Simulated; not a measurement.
# O15Mo4Hg4, r2SCAN: a self-consistent calculation at fixed positions

Program: an electronic-structure code (development build), plane waves with its own PAW datasets. The cell is a crystal's, with a point defect. It was generated, and needn't be a real material.

## Input

Lengths are in Å, energies in eV and positions fractional. Keys for the starting density, mixing and convergence are left out.

```yaml
crystal:
  lattice:
    - [-0.046976, 6.02578, -0.089709]
    - [5.587417, -3.056654, 0.075671]
    - [-1.78646, 3.167675, -9.727999]
  atoms:
    - { symbol: O, position: [0.189855, 0.677633, 0.478452] }
    - { symbol: O, position: [0.185735, 0.165496, 0.980745] }
    - { symbol: O, position: [0.993101, 0.063001, 0.262256] }
    - { symbol: O, position: [0.983787, 0.572177, 0.768669] }
    - { symbol: O, position: [0.810107, 0.811466, 0.017291] }
    - { symbol: O, position: [0.825925, 0.325785, 0.507954] }
    - { symbol: O, position: [0.000765, 0.429988, 0.236815] }
    - { symbol: O, position: [0.998758, 0.931424, 0.734554] }
    - { symbol: O, position: [0.483804, 0.005501, 0.768157] }
    - { symbol: O, position: [0.251059, 0.2499, 0.478991] }
    - { symbol: O, position: [0.240609, 0.748298, 0.986234] }
    - { symbol: O, position: [0.523889, 0.003909, 0.23883] }
    - { symbol: O, position: [0.518141, 0.513713, 0.735721] }
    - { symbol: O, position: [0.754535, 0.239949, 0.018686] }
    - { symbol: O, position: [0.75799, 0.752749, 0.519104] }
    - { symbol: Mo, position: [0.183311, 0.376626, 0.379965] }
    - { symbol: Mo, position: [0.192373, 0.878198, 0.870474] }
    - { symbol: Mo, position: [0.812707, 0.127791, 0.122737] }
    - { symbol: Mo, position: [0.808824, 0.627461, 0.624673] }
    - { symbol: Hg, position: [0.501479, 0.494342, 0.99376] }
    - { symbol: Hg, position: [0.500882, 0.001527, 0.492897] }
    - { symbol: Hg, position: [0.994369, 0.752687, 0.251633] }
    - { symbol: Hg, position: [0.992154, 0.247399, 0.756334] }
kpoints:
  mp_grid: { grid: [4, 4, 2], shift: [0.0, 0.5, 0.5] }
magnetization:
  spin_polarized: false
scf:
  occupations: { method: fermi_dirac }
  lower_state_search: "off"
hamiltonian:
  pseudopotentials: { kind: paw }
  xc: r2scan
basis:
  ecutwfc: 500
```

## Result

- Free energy: -83703.4891 eV per cell, -3639.2821 eV per atom (its zero depends on the PAW datasets)
- Energy extrapolated to zero smearing: -83703.3724 eV per cell
- Valence electrons: 226
- k-points at the start of the run: 16
- Spin: not polarised

Electrons near each atom are the smooth valence density's integral over a sphere (radii in Å: O 0.95, Mo 1.40, Hg 1.40). The spheres may overlap, only waves up to 11 Å⁻¹ are summed, and the values aren't ionic charges.

| Atom | Electrons |
|---|---|
| O 1 | 5.82 |
| O 2 | 5.84 |
| O 3 | 5.77 |
| O 4 | 5.77 |
| O 5 | 5.78 |
| O 6 | 5.78 |
| O 7 | 5.76 |
| O 8 | 5.80 |
| O 9 | 5.80 |
| O 10 | 5.72 |
| O 11 | 5.65 |
| O 12 | 5.74 |
| O 13 | 5.76 |
| O 14 | 5.82 |
| O 15 | 5.75 |
| Mo 16 | 13.48 |
| Mo 17 | 14.12 |
| Mo 18 | 14.21 |
| Mo 19 | 14.14 |
| Hg 20 | 18.67 |
| Hg 21 | 18.65 |
| Hg 22 | 18.72 |
| Hg 23 | 18.66 |

Long-wave Fourier components of the smooth valence density, as its integral over the cell times exp(-iG·r), in electrons:

| h k l | d, Å | Re | Im |
|---|---|---|---|
| 0 0 1 | 9.670 | 0.86 | 5.64 |
| 0 1 0 | 5.468 | 6.73 | 0.06 |
| 1 -1 1 | 5.267 | 24.5 | 6.20 |
| 0 1 -1 | 5.187 | -3.70 | 5.04 |
| 1 0 0 | 5.153 | 31.3 | 3.21 |
| 1 0 1 | 4.991 | 0.12 | -5.31 |
| 1 -1 0 | 4.967 | -5.02 | -1.27 |
| 0 0 2 | 4.835 | 5.44 | 4.83 |
| 0 1 1 | 4.423 | -0.23 | -7.25 |
| 1 -1 2 | 4.346 | 4.24 | -2.06 |
| 1 0 -1 | 4.204 | -0.90 | 6.22 |
| 0 1 -2 | 4.007 | -8.07 | -2.42 |
| 1 0 2 | 3.953 | -12.6 | -2.35 |
| 1 -1 -1 | 3.880 | 10.8 | -7.22 |

This state isn't known to be the ground state.
